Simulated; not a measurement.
# AgCd2Au, a composed functional: a self-consistent calculation at fixed positions

Program: an electronic-structure code (development build), plane waves with its own PAW datasets. The cell is strained, with displaced atoms. It was generated, and needn't be a real material.

## Input

Lengths are in Å, energies in eV and positions fractional. Keys for the starting density, mixing and convergence are left out.

```yaml
crystal:
  lattice:
    - [-0.000194, 3.388625, 3.394309]
    - [3.406518, 0.00631, 3.387805]
    - [3.423984, 3.399587, -0.011156]
  atoms:
    - { symbol: Ag, position: [0.974224, 0.966358, 0.033664] }
    - { symbol: Cd, position: [0.234853, 0.200511, 0.311032] }
    - { symbol: Cd, position: [0.670997, 0.729571, 0.735582] }
    - { symbol: Au, position: [0.510036, 0.55964, 0.457144] }
kpoints:
  mp_grid: { grid: [3, 3, 3], shift: [0, 0, 0] }
magnetization:
  spin_polarized: false
scf:
  occupations: { method: gaussian, width: 0.0524 }
hamiltonian:
  pseudopotentials: { kind: paw }
  xc: { exchange: pbe, correlation: pbe, exx: { coeff: 0.434 } }
basis:
  ecutwfc: 420
```

## Result

The hybrid ran on the mesh above. Its free energy and density were then corrected to a 5×5×5 mesh, by adding the change that a PBE run showed between the two meshes.

- Free energy: -37263.9252 eV per cell, -9315.9813 eV per atom (its zero depends on the PAW datasets)
- Valence electrons: 78
- k-points at the start of the run: 14
- Spin: not polarised

Electrons near each atom are the smooth valence density's integral over a sphere (radii in Å: Ag 1.40, Cd 1.40, Au 1.40). The spheres may overlap, only waves up to 11 Å⁻¹ are summed, and the values aren't ionic charges.

| Atom | Electrons |
|---|---|
| Ag 1 | 18.09 |
| Cd 2 | 18.82 |
| Cd 3 | 18.89 |
| Au 4 | 18.00 |

Long-wave Fourier components of the smooth valence density, as its integral over the cell times exp(-iG·r), in electrons:

| h k l | d, Å | Re | Im |
|---|---|---|---|
| 0 0 1 | 3.942 | -6.50 | -5.85 |
| 1 0 0 | 3.925 | -5.51 | 1.47 |
| 1 1 1 | 3.925 | 10.5 | 8.62 |
| 0 1 0 | 3.915 | 4.03 | 8.95 |
| 0 1 1 | 3.415 | -2.00 | -3.51 |
| 1 1 0 | 3.397 | -0.57 | -14.8 |
| 1 0 1 | 3.391 | 0.43 | -1.95 |
| 1 0 -1 | 2.415 | 39.0 | 10.5 |
| 1 1 2 | 2.412 | 38.1 | 4.54 |
| 1 2 1 | 2.402 | 35.7 | 11.1 |
| 0 1 -1 | 2.401 | 36.8 | 6.36 |
| 1 -1 0 | 2.400 | 40.6 | 3.96 |
| 2 1 1 | 2.398 | 34.0 | 13.0 |
| 0 1 2 | 2.063 | 8.41 | -3.52 |

This state isn't known to be the ground state.
